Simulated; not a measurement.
# Sm3Ge4Li4, a composed functional: a self-consistent calculation at fixed positions

Program: an electronic-structure code (development build), plane waves with its own PAW datasets. The cell is strained, with displaced atoms. It was generated, and needn't be a real material.

## Input

Lengths are in Å, energies in eV and positions fractional. Keys for the starting density, mixing and convergence are left out.

```yaml
crystal:
  lattice:
    - [0.012276, 6.747013, -0.015944]
    - [4.332626, 0.007917, -0.018323]
    - [2.202894, 3.394549, -7.286503]
  atoms:
    - { symbol: Sm, position: [0.002794, 6.0e-06, 0.996884] }
    - { symbol: Sm, position: [0.385897, 0.869377, 0.261031] }
    - { symbol: Sm, position: [0.637472, 0.13306, 0.747937] }
    - { symbol: Ge, position: [0.686584, 0.496151, 0.00831] }
    - { symbol: Ge, position: [0.321262, 0.476168, 0.999188] }
    - { symbol: Ge, position: [0.213743, 0.215659, 0.576776] }
    - { symbol: Ge, position: [0.790289, 0.787814, 0.432027] }
    - { symbol: Li, position: [0.631945, 0.319099, 0.340341] }
    - { symbol: Li, position: [0.018938, 0.321911, 0.346765] }
    - { symbol: Li, position: [0.359883, 0.679334, 0.661105] }
    - { symbol: Li, position: [0.994369, 0.672075, 0.654421] }
kpoints:
  mp_grid: { grid: [3, 4, 3], shift: [0.5, 0.5, 0.0] }
magnetization:
  spin_polarized: false
scf:
  occupations: { method: fermi_dirac, width: 0.0255 }
  lower_state_search: "off"
hamiltonian:
  pseudopotentials: { kind: paw }
  xc: { exchange: { rpbe: 0.56, slater: 0.44 }, correlation: pbe }
basis:
  ecutwfc: 420
```

## Result

- Free energy: -42191.5892 eV per cell, -3835.5990 eV per atom (its zero depends on the PAW datasets)
- Energy extrapolated to zero smearing: -42191.3919 eV per cell
- Valence electrons: 116
- k-points at the start of the run: 18
- Spin: not polarised

Electrons near each atom are the smooth valence density's integral over a sphere (radii in Å: Sm 1.40, Ge 1.40, Li 1.40). The spheres may overlap, only waves up to 11 Å⁻¹ are summed, and the values aren't ionic charges.

| Atom | Electrons |
|---|---|
| Sm 1 | 13.64 |
| Sm 2 | 13.71 |
| Sm 3 | 13.70 |
| Ge 4 | 13.08 |
| Ge 5 | 13.04 |
| Ge 6 | 12.95 |
| Ge 7 | 12.90 |
| Li 8 | 3.03 |
| Li 9 | 2.98 |
| Li 10 | 3.02 |
| Li 11 | 3.02 |

Long-wave Fourier components of the smooth valence density, as its integral over the cell times exp(-iG·r), in electrons:

| h k l | d, Å | Re | Im |
|---|---|---|---|
| 0 0 1 | 7.269 | 9.60 | 0.37 |
| 1 0 1 | 6.131 | -7.23 | 2.40 |
| 1 0 0 | 6.109 | -8.00 | 1.03 |
| 0 1 1 | 4.162 | 5.09 | -2.03 |
| 0 1 0 | 4.143 | 4.91 | -2.21 |
| 1 0 2 | 3.945 | 2.34 | -0.34 |
| 1 0 -1 | 3.927 | -0.77 | -1.27 |
| 1 1 1 | 3.652 | 15.5 | 1.43 |
| 1 -1 0 | 3.640 | 18.0 | 0.07 |
| 0 0 2 | 3.635 | 21.2 | -0.18 |
| 2 0 1 | 3.373 | 29.2 | -3.47 |
| 1 1 2 | 3.276 | -1.10 | 1.50 |
| 1 -1 -1 | 3.260 | 2.91 | -1.49 |
| 1 1 0 | 3.251 | 0.88 | 0.80 |

This state isn't known to be the ground state.
